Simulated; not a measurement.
# Sn4Ca4Mo4, a composed functional: a self-consistent calculation at fixed positions

Program: an electronic-structure code (development build), plane waves with its own PAW datasets. The cell is a known structure type with other elements put in, then strained and with its atoms displaced. It was generated, and needn't be a real material.

## Input

Lengths are in Å, energies in eV and positions fractional. Keys for the starting density, mixing and convergence are left out.

```yaml
crystal:
  lattice:
    - [7.786714, 0.027991, -0.004147]
    - [0.017178, 4.800868, 0.014672]
    - [-0.00477, 0.027496, 9.007247]
  atoms:
    - { symbol: Sn, position: [0.257876, 0.265866, 0.381016] }
    - { symbol: Sn, position: [0.233459, 0.756504, 0.872628] }
    - { symbol: Sn, position: [0.774078, 0.258623, 0.115107] }
    - { symbol: Sn, position: [0.740794, 0.738829, 0.604004] }
    - { symbol: Ca, position: [0.147169, 0.262448, 0.064908] }
    - { symbol: Ca, position: [0.350378, 0.773537, 0.558405] }
    - { symbol: Ca, position: [0.635033, 0.258185, 0.427431] }
    - { symbol: Ca, position: [0.850188, 0.747334, 0.939372] }
    - { symbol: Mo, position: [0.997585, 0.277695, 0.66678] }
    - { symbol: Mo, position: [0.479367, 0.719771, 0.175026] }
    - { symbol: Mo, position: [0.523969, 0.268878, 0.82682] }
    - { symbol: Mo, position: [0.989437, 0.767721, 0.329204] }
kpoints:
  mp_grid: { grid: [3, 4, 2], shift: [0.0, 0.0, 0.0] }
magnetization:
  spin_polarized: false
scf:
  occupations: { method: fermi_dirac }
  lower_state_search: "off"
hamiltonian:
  pseudopotentials: { kind: paw }
  xc:
    exchange: { pbe: { weight: 1.0, kappa: 0.959, mu: 0.1065 } }
    correlation: lda
basis:
  ecutwfc: 420
```

## Result

- Free energy: -50844.7703 eV per cell, -4237.0642 eV per atom (its zero depends on the PAW datasets)
- Energy extrapolated to zero smearing: -50844.3875 eV per cell
- Valence electrons: 152
- k-points at the start of the run: 14
- Spin: not polarised

Electrons near each atom are the smooth valence density's integral over a sphere (radii in Å: Sn 1.40, Ca 1.40, Mo 1.40). The spheres may overlap, only waves up to 11 Å⁻¹ are summed, and the values aren't ionic charges.

| Atom | Electrons |
|---|---|
| Sn 1 | 12.34 |
| Sn 2 | 12.29 |
| Sn 3 | 12.33 |
| Sn 4 | 12.31 |
| Ca 5 | 8.54 |
| Ca 6 | 8.54 |
| Ca 7 | 8.55 |
| Ca 8 | 8.54 |
| Mo 9 | 12.12 |
| Mo 10 | 12.12 |
| Mo 11 | 12.10 |
| Mo 12 | 12.12 |

Long-wave Fourier components of the smooth valence density, as its integral over the cell times exp(-iG·r), in electrons:

| h k l | d, Å | Re | Im |
|---|---|---|---|
| 0 0 1 | 9.007 | -1.69 | -1.43 |
| 1 0 0 | 7.787 | 1.56 | 0.79 |
| 1 0 -1 | 5.894 | 0.85 | 0.19 |
| 1 0 1 | 5.887 | -1.96 | 0.47 |
| 0 1 0 | 4.801 | -6.12 | -0.04 |
| 0 0 2 | 4.504 | 1.87 | 0.89 |
| 0 1 1 | 4.247 | -4.62 | -1.50 |
| 0 1 -1 | 4.226 | 2.31 | -1.05 |
| 1 1 0 | 4.100 | 3.52 | -1.27 |
| 1 -1 0 | 4.073 | -0.06 | -1.35 |
| 1 0 -2 | 3.900 | -20.2 | 4.02 |
| 1 0 2 | 3.897 | 22.0 | 0.27 |
| 2 0 0 | 3.893 | -8.16 | 1.61 |
| 1 1 1 | 3.738 | 13.3 | -1.07 |

This state isn't known to be the ground state.
